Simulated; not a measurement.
# Ca2Ni4O8, RPBE: a self-consistent calculation at fixed positions

Program: an electronic-structure code (development build), plane waves with its own PAW datasets. The cell is a known structure type with other elements put in, at an estimated volume. It was generated, and needn't be a real material.

## Input

Lengths are in Å, energies in eV and positions fractional. Keys for the starting density, mixing and convergence are left out.

```yaml
crystal:
  lattice:
    - [0.0, 5.56208042, 0.0]
    - [5.56208042, 0.0, 0.0]
    - [2.78104021, 2.78104021, -4.66526097]
  atoms:
    - { symbol: Ca, position: [0.375, 0.125, 0.75] }
    - { symbol: Ca, position: [0.625, 0.875, 0.25] }
    - { symbol: Ni, position: [0.5, 0.5, 0.0] }
    - { symbol: Ni, position: [0.0, 0.5, 0.5] }
    - { symbol: Ni, position: [0.0, 0.5, 0.0] }
    - { symbol: Ni, position: [0.0, 0.0, 0.5] }
    - { symbol: O, position: [0.3714, 0.4786, 0.35] }
    - { symbol: O, position: [0.9786, 0.2786, 0.85] }
    - { symbol: O, position: [0.7786, 0.1714, 0.35] }
    - { symbol: O, position: [0.6714, 0.8714, 0.85] }
    - { symbol: O, position: [0.6286, 0.5214, 0.65] }
    - { symbol: O, position: [0.0214, 0.7214, 0.15] }
    - { symbol: O, position: [0.2214, 0.8286, 0.65] }
    - { symbol: O, position: [0.3286, 0.1286, 0.15] }
kpoints:
  mp_grid: { grid: [4, 4, 4], shift: [0.0, 0.0, 0.0] }
magnetization:
  spin_polarized: false
scf:
  occupations: { method: fermi_dirac }
  lower_state_search: "off"
hamiltonian:
  pseudopotentials: { kind: paw }
  xc: rpbe
basis:
  ecutwfc: 420
```

## Result

- Free energy: -31573.3930 eV per cell, -2255.2424 eV per atom (its zero depends on the PAW datasets)
- Energy extrapolated to zero smearing: -31573.1116 eV per cell
- Valence electrons: 140
- k-points at the start of the run: 14
- Spin: not polarised

Electrons near each atom are the smooth valence density's integral over a sphere (radii in Å: Ca 1.40, Ni 1.38, O 0.95). The spheres may overlap, only waves up to 11 Å⁻¹ are summed, and the values aren't ionic charges.

| Atom | Electrons |
|---|---|
| Ca 1 | 8.83 |
| Ca 2 | 8.83 |
| Ni 3 | 18.50 |
| Ni 4 | 18.50 |
| Ni 5 | 18.50 |
| Ni 6 | 18.50 |
| O 7 | 5.67 |
| O 8 | 5.67 |
| O 9 | 5.67 |
| O 10 | 5.67 |
| O 11 | 5.67 |
| O 12 | 5.67 |
| O 13 | 5.67 |
| O 14 | 5.67 |

Long-wave Fourier components of the smooth valence density, as its integral over the cell times exp(-iG·r), in electrons:

| h k l | d, Å | Re | Im |
|---|---|---|---|
| 0 1 0 | 4.778 | -20.7 | 0.00 |
| 0 1 1 | 4.778 | -20.7 | 0.00 |
| 1 0 0 | 4.778 | 20.7 | 0.00 |
| 1 0 1 | 4.778 | -20.7 | 0.00 |
| 1 1 0 | 3.007 | -6.71 | 0.00 |
| 1 1 2 | 3.007 | 6.71 | 0.00 |
| 1 -1 1 | 3.007 | 6.71 | 0.00 |
| 1 -1 -1 | 3.007 | -6.71 | 0.00 |
| 0 2 1 | 2.781 | -9.32 | 0.00 |
| 2 0 1 | 2.781 | 9.32 | 0.00 |
| 0 1 2 | 2.715 | -22.8 | 0.00 |
| 0 1 -1 | 2.715 | -22.8 | 0.00 |
| 1 0 2 | 2.715 | 22.8 | 0.00 |
| 1 0 -1 | 2.715 | -22.8 | 0.00 |

This state isn't known to be the ground state.
